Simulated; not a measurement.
# Se24, r2SCAN: a self-consistent calculation at fixed positions

Program: an electronic-structure code (development build), plane waves with its own PAW datasets. The cell is strained, with displaced atoms. It was generated, and needn't be a real material.

## Input

Lengths are in Å, energies in eV and positions fractional. Keys for the starting density, mixing and convergence are left out.

```yaml
crystal:
  lattice:
    - [4.292218, 7.49584, 0.059191]
    - [-4.084472, 7.415291, 5.168169]
    - [0.035638, 0.058211, 10.279787]
  atoms:
    - { symbol: Se, position: [0.976383, 0.139234, 0.251646] }
    - { symbol: Se, position: [0.003275, 0.089474, 0.776492] }
    - { symbol: Se, position: [0.964279, 0.614752, 0.015142] }
    - { symbol: Se, position: [0.995649, 0.649628, 0.528459] }
    - { symbol: Se, position: [0.499346, 0.10283, 0.274756] }
    - { symbol: Se, position: [0.48981, 0.070621, 0.771372] }
    - { symbol: Se, position: [0.489455, 0.608513, 0.043156] }
    - { symbol: Se, position: [0.482381, 0.621753, 0.503596] }
    - { symbol: Se, position: [0.405342, 0.996063, 0.006471] }
    - { symbol: Se, position: [0.400638, 0.988421, 0.509435] }
    - { symbol: Se, position: [0.377398, 0.50193, 0.241481] }
    - { symbol: Se, position: [0.377692, 0.540681, 0.711897] }
    - { symbol: Se, position: [0.880667, 0.005965, 0.019559] }
    - { symbol: Se, position: [0.84842, 0.002719, 0.485774] }
    - { symbol: Se, position: [0.925536, 0.487529, 0.228253] }
    - { symbol: Se, position: [0.850766, 0.542772, 0.713645] }
    - { symbol: Se, position: [0.151587, 0.381849, 0.437345] }
    - { symbol: Se, position: [0.086586, 0.359371, 0.000327] }
    - { symbol: Se, position: [0.079894, 0.898875, 0.226541] }
    - { symbol: Se, position: [0.100422, 0.882639, 0.73298] }
    - { symbol: Se, position: [0.629501, 0.392908, 0.476819] }
    - { symbol: Se, position: [0.623103, 0.385535, 0.953182] }
    - { symbol: Se, position: [0.625085, 0.848085, 0.253375] }
    - { symbol: Se, position: [0.62323, 0.879878, 0.722999] }
kpoints:
  mp_grid: { grid: [3, 3, 2], shift: [0.0, 0.0, 0.0] }
magnetization:
  spin_polarized: false
scf:
  occupations: { method: cold, width: 0.2671 }
  lower_state_search: "off"
hamiltonian:
  pseudopotentials: { kind: paw }
  xc: r2scan
basis:
  ecutwfc: 500
```

## Result

- Free energy: -131468.4927 eV per cell, -5477.8539 eV per atom (its zero depends on the PAW datasets)
- Energy extrapolated to zero smearing: -131468.5394 eV per cell
- Valence electrons: 384
- k-points at the start of the run: 10
- Spin: not polarised

Electrons near each atom are the smooth valence density's integral over a sphere (radii in Å: Se 1.40). The spheres may overlap, only waves up to 11 Å⁻¹ are summed, and the values aren't ionic charges.

| Atom | Electrons |
|---|---|
| Se 1 | 14.94 |
| Se 2 | 15.11 |
| Se 3 | 15.48 |
| Se 4 | 14.84 |
| Se 5 | 14.90 |
| Se 6 | 15.39 |
| Se 7 | 15.02 |
| Se 8 | 15.27 |
| Se 9 | 14.96 |
| Se 10 | 14.98 |
| Se 11 | 15.01 |
| Se 12 | 15.07 |
| Se 13 | 15.09 |
| Se 14 | 14.79 |
| Se 15 | 15.51 |
| Se 16 | 14.87 |
| Se 17 | 14.89 |
| Se 18 | 14.87 |
| Se 19 | 15.19 |
| Se 20 | 15.08 |
| Se 21 | 15.01 |
| Se 22 | 14.81 |
| Se 23 | 14.91 |
| Se 24 | 15.41 |

Long-wave Fourier components of the smooth valence density, as its integral over the cell times exp(-iG·r), in electrons:

| h k l | d, Å | Re | Im |
|---|---|---|---|
| 0 0 1 | 8.380 | -4.13 | -9.89 |
| 0 1 1 | 8.376 | -12.3 | -1.69 |
| 1 1 0 | 7.439 | -3.39 | -1.73 |
| 1 0 0 | 7.391 | -0.22 | 11.5 |
| 0 1 0 | 7.230 | 5.25 | 14.5 |
| 1 1 1 | 6.657 | 3.97 | -8.95 |
| 1 0 -1 | 6.569 | 17.0 | 9.86 |
| 0 1 2 | 5.139 | -5.60 | 2.97 |
| 1 2 1 | 4.910 | 12.1 | -10.6 |
| 1 0 1 | 4.884 | 9.30 | -4.71 |
| 1 1 -1 | 4.876 | -2.92 | -16.3 |
| 1 -1 -1 | 4.848 | -22.5 | -0.39 |
| 0 1 -1 | 4.365 | 15.7 | -17.8 |
| 0 2 1 | 4.364 | 12.4 | 5.69 |

This state isn't known to be the ground state.
